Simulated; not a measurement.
# Te6I4, ωPBEh: a self-consistent calculation at fixed positions

Program: an electronic-structure code (development build), plane waves with its own PAW datasets. The cell is a known structure type with other elements put in, at an estimated volume. It was generated, and needn't be a real material.

## Input

Lengths are in Å, energies in eV and positions fractional. Keys for the starting density, mixing and convergence are left out.

```yaml
crystal:
  lattice:
    - [0.0, 4.390855, 0.0]
    - [7.858272, -2.195428, 0.0]
    - [0.943157, 0.0, -10.780317]
  atoms:
    - { symbol: Te, position: [0.375, 0.75, 0.966] }
    - { symbol: Te, position: [0.625, 0.25, 0.034] }
    - { symbol: Te, position: [0.78, 0.56, 0.663] }
    - { symbol: Te, position: [0.22, 0.44, 0.337] }
    - { symbol: I, position: [0.615, 0.23, 0.555] }
    - { symbol: I, position: [0.385, 0.77, 0.445] }
    - { symbol: Te, position: [0.032, 0.064, 0.718] }
    - { symbol: Te, position: [0.968, 0.936, 0.282] }
    - { symbol: I, position: [0.205, 0.41, 0.855] }
    - { symbol: I, position: [0.795, 0.59, 0.145] }
kpoints:
  mp_grid: { grid: [3, 2, 1], shift: [0, 0, 0] }
magnetization:
  spin_polarized: false
scf:
  occupations: { method: fermi_dirac }
hamiltonian:
  pseudopotentials: { kind: paw }
  xc: wpbeh
basis:
  ecutwfc: 420
```

## Result

The hybrid ran on the mesh above. Its free energy and density were then corrected to a 4×3×2 mesh, by adding the change that a PBE run showed between the two meshes.

- Free energy: -71932.4159 eV per cell, -7193.2416 eV per atom (its zero depends on the PAW datasets)
- Valence electrons: 164
- k-points at the start of the run: 4
- Spin: not polarised

Electrons near each atom are the smooth valence density's integral over a sphere (radii in Å: Te 1.40, I 1.40). The spheres may overlap, only waves up to 11 Å⁻¹ are summed, and the values aren't ionic charges.

| Atom | Electrons |
|---|---|
| Te 1 | 13.90 |
| Te 2 | 13.90 |
| Te 3 | 13.91 |
| Te 4 | 13.91 |
| I 5 | 14.95 |
| I 6 | 14.95 |
| Te 7 | 13.89 |
| Te 8 | 13.89 |
| I 9 | 14.93 |
| I 10 | 14.93 |

Long-wave Fourier components of the smooth valence density, as its integral over the cell times exp(-iG·r), in electrons:

| h k l | d, Å | Re | Im |
|---|---|---|---|
| 0 0 1 | 10.780 | -2.77 | 0.00 |
| 0 1 0 | 7.828 | -22.4 | 0.00 |
| 0 1 1 | 6.614 | 8.07 | 0.00 |
| 0 1 -1 | 6.087 | -28.4 | 0.00 |
| 0 0 2 | 5.390 | 2.27 | 0.00 |
| 0 1 2 | 4.632 | -11.3 | 0.00 |
| 0 1 -2 | 4.269 | 6.36 | 0.00 |
| 1 0 0 | 4.228 | -1.01 | 0.00 |
| 1 -1 0 | 4.228 | -1.01 | 0.00 |
| 1 0 1 | 3.968 | 0.75 | 0.00 |
| 1 -1 -1 | 3.968 | 0.75 | 0.00 |
| 0 2 0 | 3.914 | -3.61 | 0.00 |
| 1 0 -1 | 3.905 | -2.82 | 0.00 |
| 1 -1 1 | 3.905 | -2.82 | 0.00 |

This state isn't known to be the ground state.
